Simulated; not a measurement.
# Sr3As3Na3, PBEsol: a self-consistent calculation at fixed positions

Program: an electronic-structure code (development build), plane waves with its own PAW datasets. The cell is a slab in vacuum. It was generated, and needn't be a real material.

## Input

Lengths are in Å, energies in eV and positions fractional. Keys for the starting density, mixing and convergence are left out.

```yaml
crystal:
  lattice:
    - [8.935202, 0.0, 0.0]
    - [1.131749, 8.844666, 0.0]
    - [0.0, 0.0, 18.73661707]
  atoms:
    - { symbol: Sr, position: [0.496194, 0.530273, 0.51158217] }
    - { symbol: Sr, position: [0.258107, 0.218746, 0.5267191] }
    - { symbol: Sr, position: [0.806633, 0.800192, 0.50780781] }
    - { symbol: As, position: [0.941254, 0.086077, 0.45148815] }
    - { symbol: As, position: [0.147128, 0.569824, 0.54851185] }
    - { symbol: As, position: [0.487301, 0.911013, 0.53838144] }
    - { symbol: Na, position: [0.208883, 0.80803, 0.45441085] }
    - { symbol: Na, position: [0.606697, 0.1699, 0.49085545] }
    - { symbol: Na, position: [0.873013, 0.398126, 0.50528712] }
kpoints:
  mp_grid: { grid: [2, 2, 1], shift: [0.5, 0.5, 0.0] }
magnetization:
  spin_polarized: false
scf:
  occupations: { method: fermi_dirac }
hamiltonian:
  pseudopotentials: { kind: paw }
  xc: pbesol
basis:
  ecutwfc: 420
efield:
  axis: 3
  dipole_correction: true
```

## Result

- Free energy: -29342.4570 eV per cell, -3260.2730 eV per atom (its zero depends on the PAW datasets)
- Energy extrapolated to zero smearing: -29342.3154 eV per cell
- Valence electrons: 102
- k-points at the start of the run: 2
- Spin: not polarised

Electrons near each atom are the smooth valence density's integral over a sphere (radii in Å: Sr 1.40, As 1.40, Na 1.40). The spheres may overlap, only waves up to 11 Å⁻¹ are summed, and the values aren't ionic charges.

| Atom | Electrons |
|---|---|
| Sr 1 | 7.99 |
| Sr 2 | 7.98 |
| Sr 3 | 8.01 |
| As 4 | 13.81 |
| As 5 | 13.84 |
| As 6 | 13.90 |
| Na 7 | 8.24 |
| Na 8 | 8.34 |
| Na 9 | 8.28 |

Long-wave Fourier components of the smooth valence density, as its integral over the cell times exp(-iG·r), in electrons:

| h k l | d, Å | Re | Im |
|---|---|---|---|
| 0 0 1 | 18.737 | -98.0 | 3.67 |
| 0 0 2 | 9.368 | 86.9 | -6.78 |
| 1 0 0 | 8.863 | 3.19 | -5.12 |
| 0 1 0 | 8.845 | 7.88 | 3.19 |
| 1 0 1 | 8.012 | 1.65 | -1.17 |
| 1 0 -1 | 8.012 | -6.73 | 9.78 |
| 0 1 1 | 7.998 | -10.5 | -8.99 |
| 0 1 -1 | 7.998 | -4.18 | 3.44 |
| 1 1 0 | 6.700 | 1.70 | 4.61 |
| 1 0 2 | 6.438 | -6.84 | 8.09 |
| 1 0 -2 | 6.438 | 8.37 | -12.1 |
| 0 1 2 | 6.431 | 11.7 | 13.0 |
| 0 1 -2 | 6.431 | 0.11 | -9.80 |
| 1 1 1 | 6.309 | -3.66 | -15.2 |

This state isn't known to be the ground state.
